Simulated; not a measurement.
# CaSe, PBE0: a self-consistent calculation at fixed positions

Program: an electronic-structure code (development build), plane waves with its own PAW datasets. The cell is a known structure type with other elements put in, then strained and with its atoms displaced. It was generated, and needn't be a real material.

## Input

Lengths are in Å, energies in eV and positions fractional. Keys for the starting density, mixing and convergence are left out.

```yaml
crystal:
  lattice:
    - [-0.000617, 2.899488, 2.901429]
    - [2.917365, -0.036497, 2.937309]
    - [2.934982, 2.952985, -0.054114]
  atoms:
    - { symbol: Ca, position: [0.01966, 0.922114, 0.062609] }
    - { symbol: Se, position: [0.549247, 0.488987, 0.530589] }
kpoints:
  mp_grid: { grid: [3, 3, 3], shift: [0, 0, 0] }
magnetization:
  spin_polarized: false
scf:
  occupations: { method: gaussian, width: 0.0345 }
hamiltonian:
  pseudopotentials: { kind: paw }
  xc: pbe0
basis:
  ecutwfc: 420
```

## Result

The hybrid ran on the mesh above. Its free energy and density were then corrected to a 5×5×5 mesh, by adding the change that a PBE run showed between the two meshes.

- Free energy: -7292.5459 eV per cell, -3646.2729 eV per atom (its zero depends on the PAW datasets)
- Valence electrons: 26
- k-points at the start of the run: 14
- Spin: not polarised

Electrons near each atom are the smooth valence density's integral over a sphere (radii in Å: Ca 1.40, Se 1.40). The spheres may overlap, only waves up to 11 Å⁻¹ are summed, and the values aren't ionic charges.

| Atom | Electrons |
|---|---|
| Ca 1 | 8.46 |
| Se 2 | 15.21 |

Long-wave Fourier components of the smooth valence density, as its integral over the cell times exp(-iG·r), in electrons:

| h k l | d, Å | Re | Im |
|---|---|---|---|
| 0 0 1 | 3.442 | -5.99 | -0.11 |
| 0 1 0 | 3.414 | -6.41 | 2.11 |
| 1 0 0 | 3.360 | -5.15 | 2.84 |
| 1 1 1 | 3.359 | -4.57 | 4.79 |
| 1 1 0 | 2.945 | 15.6 | -0.63 |
| 1 0 1 | 2.943 | 14.3 | -7.93 |
| 0 1 1 | 2.926 | 16.1 | -0.80 |
| 0 1 -1 | 2.115 | 10.4 | 5.10 |
| 1 0 -1 | 2.082 | 11.6 | 0.07 |
| 1 1 2 | 2.081 | 9.99 | -6.25 |
| 1 2 1 | 2.070 | 10.9 | -1.17 |
| 1 -1 0 | 2.069 | 10.5 | -5.12 |
| 2 1 1 | 2.051 | 9.51 | -5.92 |
| 1 1 -1 | 1.794 | -4.65 | 2.40 |

This state isn't known to be the ground state.
